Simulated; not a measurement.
# Ga3Mg3La3, a composed functional: a self-consistent calculation at fixed positions

Program: an electronic-structure code (development build), plane waves with its own PAW datasets. The cell is strained, with displaced atoms. It was generated, and needn't be a real material.

## Input

Lengths are in Å, energies in eV and positions fractional. Keys for the starting density, mixing and convergence are left out.

```yaml
crystal:
  lattice:
    - [7.642037, 0.035246, -0.010301]
    - [-3.790494, 6.601068, -0.021719]
    - [-0.006228, -0.018758, 4.610645]
  atoms:
    - { symbol: Ga, position: [0.30182, 0.659296, 0.472909] }
    - { symbol: Ga, position: [0.688681, 0.330283, 0.459052] }
    - { symbol: Ga, position: [0.016543, 0.015436, 0.993958] }
    - { symbol: Mg, position: [0.276233, 0.013393, 0.534272] }
    - { symbol: Mg, position: [0.763126, 0.768826, 0.504725] }
    - { symbol: Mg, position: [0.982296, 0.24484, 0.490061] }
    - { symbol: La, position: [0.588792, 0.027117, 0.983] }
    - { symbol: La, position: [0.438747, 0.42327, 0.014273] }
    - { symbol: La, position: [0.009157, 0.565465, 0.024823] }
kpoints:
  mp_grid: { grid: [3, 3, 4], shift: [0.0, 0.0, 0.5] }
magnetization:
  spin_polarized: false
scf:
  occupations: { method: cold, width: 0.0315 }
  lower_state_search: "off"
hamiltonian:
  pseudopotentials: { kind: paw }
  xc: { exchange: { rpbe: 0.63, b88: 0.37 }, correlation: vwn5 }
basis:
  ecutwfc: 420
```

## Result

- Free energy: -36286.7021 eV per cell, -4031.8558 eV per atom (its zero depends on the PAW datasets)
- Energy extrapolated to zero smearing: -36286.7018 eV per cell
- Valence electrons: 102
- k-points at the start of the run: 18
- Spin: not polarised

Electrons near each atom are the smooth valence density's integral over a sphere (radii in Å: Ga 1.40, Mg 1.40, La 1.40). The spheres may overlap, only waves up to 11 Å⁻¹ are summed, and the values aren't ionic charges.

| Atom | Electrons |
|---|---|
| Ga 1 | 12.11 |
| Ga 2 | 12.21 |
| Ga 3 | 12.00 |
| Mg 4 | 8.93 |
| Mg 5 | 8.87 |
| Mg 6 | 9.01 |
| La 7 | 8.26 |
| La 8 | 8.23 |
| La 9 | 8.28 |

Long-wave Fourier components of the smooth valence density, as its integral over the cell times exp(-iG·r), in electrons:

| h k l | d, Å | Re | Im |
|---|---|---|---|
| 1 0 0 | 6.645 | 5.11 | 0.46 |
| 0 1 0 | 6.618 | 2.98 | -4.41 |
| 1 -1 0 | 6.592 | -3.02 | -0.27 |
| 0 0 1 | 4.611 | -15.0 | -3.76 |
| 1 1 0 | 3.836 | 16.4 | -3.97 |
| 2 -1 0 | 3.821 | 13.7 | 9.04 |
| 1 -2 0 | 3.806 | 18.1 | -7.57 |
| 1 0 -1 | 3.799 | 3.96 | -1.55 |
| 0 1 -1 | 3.797 | 8.36 | -7.64 |
| 1 -1 1 | 3.781 | 12.4 | 1.99 |
| 1 0 1 | 3.777 | 7.43 | -1.01 |
| 1 -1 -1 | 3.775 | 10.6 | -4.12 |
| 0 1 1 | 3.769 | 6.03 | 4.68 |
| 2 0 0 | 3.322 | -2.27 | 0.86 |

This state isn't known to be the ground state.
